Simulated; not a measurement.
# CH4, r2SCAN: a self-consistent calculation at fixed positions

Program: an electronic-structure code (development build), plane waves with its own PAW datasets. The system is an isolated atom, molecule or cluster in a periodic box.

## Input

Lengths are in Å, energies in eV and positions fractional. Keys for the starting density, mixing and convergence are left out.

```yaml
crystal:
  lattice:
    - [9.20439, 0.0, 0.0]
    - [0.0, 9.154057, 0.0]
    - [0.0, 0.0, 9.382047]
  atoms:
    - { symbol: C, position: [0.467252478, 0.536681524, 0.499633182] }
    - { symbol: H, position: [0.421797691, 0.573884174, 0.591407602] }
    - { symbol: H, position: [0.416478787, 0.581231222, 0.408592398] }
    - { symbol: H, position: [0.466212245, 0.418768778, 0.493731981] }
    - { symbol: H, position: [0.583521213, 0.571934164, 0.494850556] }
kpoints:
  mp_grid: { grid: [1, 1, 1], shift: [0.0, 0.0, 0.0] }
magnetization:
  spin_polarized: false
scf:
  occupations: { method: fixed }
  lower_state_search: "off"
hamiltonian:
  pseudopotentials: { kind: paw }
  xc: r2scan
basis:
  ecutwfc: 500
```

## Result

- Free energy: -316.5579 eV per cell, -63.3116 eV per atom (its zero depends on the PAW datasets)
- Valence electrons: 8
- k-points at the start of the run: 1
- Spin: not polarised

Electrons near each atom are the smooth valence density's integral over a sphere (radii in Å: C 1.06, H 0.66). The spheres may overlap, only waves up to 11 Å⁻¹ are summed, and the values aren't ionic charges.

| Atom | Electrons |
|---|---|
| C 1 | 4.71 |
| H 2 | 0.97 |
| H 3 | 0.92 |
| H 4 | 0.89 |
| H 5 | 0.84 |

Long-wave Fourier components of the smooth valence density, as its integral over the cell times exp(-iG·r), in electrons:

| h k l | d, Å | Re | Im |
|---|---|---|---|
| 0 0 1 | 9.382 | -7.32 | -0.08 |
| 1 0 0 | 9.204 | -7.14 | -1.42 |
| 0 1 0 | 9.154 | -7.07 | 1.70 |
| 1 0 1 | 6.570 | 6.54 | 1.29 |
| 1 0 -1 | 6.570 | 6.57 | 1.17 |
| 0 1 1 | 6.552 | 6.50 | -1.44 |
| 0 1 -1 | 6.552 | 6.47 | -1.55 |
| 1 1 0 | 6.491 | 6.61 | -0.21 |
| 1 -1 0 | 6.491 | 6.04 | 2.72 |
| 1 1 1 | 5.338 | -6.04 | 0.15 |
| 1 1 -1 | 5.338 | -6.03 | 0.25 |
| 1 -1 1 | 5.338 | -5.58 | -2.41 |
| 1 -1 -1 | 5.338 | -5.62 | -2.34 |
| 0 0 2 | 4.691 | 5.64 | 0.13 |

This state isn't known to be the ground state.
